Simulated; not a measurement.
# Bi2O4HoCl, PBE: a self-consistent calculation at fixed positions

Program: an electronic-structure code (development build), plane waves with its own PAW datasets. The cell is a known structure type with other elements put in, then strained and with its atoms displaced. It was generated, and needn't be a real material.

## Input

Lengths are in Å, energies in eV and positions fractional. Keys for the starting density, mixing and convergence are left out.

```yaml
crystal:
  lattice:
    - [3.640961, -0.20346, -0.037584]
    - [-0.20346, 3.656175, 0.077424]
    - [-0.088888, 0.183114, 9.256659]
  atoms:
    - { symbol: Bi, position: [0.550139, 0.51376, 0.724938] }
    - { symbol: Bi, position: [0.466594, 0.500194, 0.238139] }
    - { symbol: O, position: [0.517045, 0.916558, 0.86017] }
    - { symbol: O, position: [0.017318, 0.510028, 0.859417] }
    - { symbol: O, position: [0.466685, 0.037607, 0.18363] }
    - { symbol: O, position: [0.996797, 0.560607, 0.170125] }
    - { symbol: Ho, position: [0.000125, 0.05431, 0.979999] }
    - { symbol: Cl, position: [0.030275, 0.992964, 0.476851] }
kpoints:
  mp_grid: { grid: [5, 5, 2], shift: [0.0, 0.5, 0.5] }
magnetization:
  spin_polarized: false
scf:
  occupations: { method: fermi_dirac }
  lower_state_search: "off"
hamiltonian:
  pseudopotentials: { kind: paw }
  xc: pbe
basis:
  ecutwfc: 420
```

## Result

- Free energy: -39456.5791 eV per cell, -4932.0724 eV per atom (its zero depends on the PAW datasets)
- Energy extrapolated to zero smearing: -39456.2338 eV per cell
- Valence electrons: 82
- k-points at the start of the run: 25
- Spin: not polarised

Electrons near each atom are the smooth valence density's integral over a sphere (radii in Å: Bi 1.40, O 0.95, Ho 1.40, Cl 1.28). The spheres may overlap, only waves up to 11 Å⁻¹ are summed, and the values aren't ionic charges.

| Atom | Electrons |
|---|---|
| Bi 1 | 12.94 |
| Bi 2 | 13.99 |
| O 3 | 5.84 |
| O 4 | 5.85 |
| O 5 | 5.98 |
| O 6 | 5.93 |
| Ho 7 | 19.46 |
| Cl 8 | 6.17 |

Long-wave Fourier components of the smooth valence density, as the integral over the cell of the density times exp(-iG·r), in electrons:

| h k l | d, Å | Re | Im |
|---|---|---|---|
| 0 0 1 | 9.250 | 24.6 | -0.15 |
| 0 0 2 | 4.625 | -8.18 | 2.84 |
| 0 1 0 | 3.637 | -0.20 | -0.61 |
| 1 0 0 | 3.624 | 1.79 | -0.83 |
| 0 1 1 | 3.431 | 8.31 | -2.64 |
| 1 0 -1 | 3.393 | 17.2 | -1.86 |
| 1 0 1 | 3.355 | 6.38 | 1.53 |
| 0 1 -1 | 3.340 | 11.4 | -3.41 |
| 0 0 3 | 3.083 | -5.60 | 10.5 |
| 0 1 2 | 2.915 | 29.0 | 1.77 |
| 1 0 -2 | 2.876 | 30.5 | -7.64 |
| 1 0 2 | 2.830 | 30.1 | 6.10 |
| 0 1 -2 | 2.806 | 29.2 | -12.2 |
| 1 -1 0 | 2.722 | 13.2 | 2.57 |

This state isn't known to be the ground state. Spin polarisation was switched off, and a magnetic state may lie much lower.
